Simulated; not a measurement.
# NaTaH3, r2SCAN: a self-consistent calculation at fixed positions

Program: an electronic-structure code (development build), plane waves with its own PAW datasets. The cell is a known structure type with other elements put in, then strained and with its atoms displaced. It was generated, and needn't be a real material.

## Input

Lengths are in Å, energies in eV and positions fractional. Keys for the starting density, mixing and convergence are left out.

```yaml
crystal:
  lattice:
    - [3.364791, 0.036011, -0.006452]
    - [0.036011, 3.346986, -0.010237]
    - [-0.006452, -0.010237, 3.37]
  atoms:
    - { symbol: Na, position: [0.464452, 0.491229, 0.510057] }
    - { symbol: Ta, position: [0.014097, 0.008577, 0.974549] }
    - { symbol: H, position: [0.988802, 0.994466, 0.482324] }
    - { symbol: H, position: [0.541822, 0.955199, 0.011054] }
    - { symbol: H, position: [0.029598, 0.510501, 0.036677] }
kpoints:
  mp_grid: { grid: [5, 5, 5], shift: [0.0, 0.5, 0.5] }
magnetization:
  spin_polarized: false
scf:
  occupations: { method: fermi_dirac }
  lower_state_search: "off"
hamiltonian:
  pseudopotentials: { kind: paw }
  xc: r2scan
basis:
  ecutwfc: 500
```

## Result

- Free energy: -11478.0256 eV per cell, -2295.6051 eV per atom (its zero depends on the PAW datasets)
- Energy extrapolated to zero smearing: -11477.9933 eV per cell
- Valence electrons: 25
- k-points at the start of the run: 63
- Spin: not polarised

Electrons near each atom are the smooth valence density's integral over a sphere (radii in Å: Na 1.40, Ta 1.40, H 0.66). The spheres may overlap, only waves up to 11 Å⁻¹ are summed, and the values aren't ionic charges.

| Atom | Electrons |
|---|---|
| Na 1 | 8.80 |
| Ta 2 | 11.96 |
| H 3 | 0.88 |
| H 4 | 0.88 |
| H 5 | 0.88 |

Long-wave Fourier components of the smooth valence density, as its integral over the cell times exp(-iG·r), in electrons:

| h k l | d, Å | Re | Im |
|---|---|---|---|
| 0 0 1 | 3.370 | 1.18 | 1.33 |
| 1 0 0 | 3.364 | 1.39 | -2.08 |
| 0 1 0 | 3.346 | 1.22 | -0.49 |
| 1 1 0 | 2.398 | 9.92 | 1.16 |
| 1 0 -1 | 2.385 | 9.76 | 0.68 |
| 0 1 -1 | 2.382 | 9.93 | -0.16 |
| 1 0 1 | 2.376 | 9.99 | 1.14 |
| 0 1 1 | 2.367 | 10.0 | 0.68 |
| 1 -1 0 | 2.348 | 9.97 | 1.23 |
| 1 1 -1 | 1.960 | -3.23 | -2.75 |
| 1 1 1 | 1.948 | -3.19 | -0.90 |
| 1 -1 1 | 1.928 | -3.26 | 0.23 |
| 1 -1 -1 | 1.925 | -3.25 | -1.59 |
| 0 0 2 | 1.685 | 7.97 | 0.04 |

This state isn't known to be the ground state.
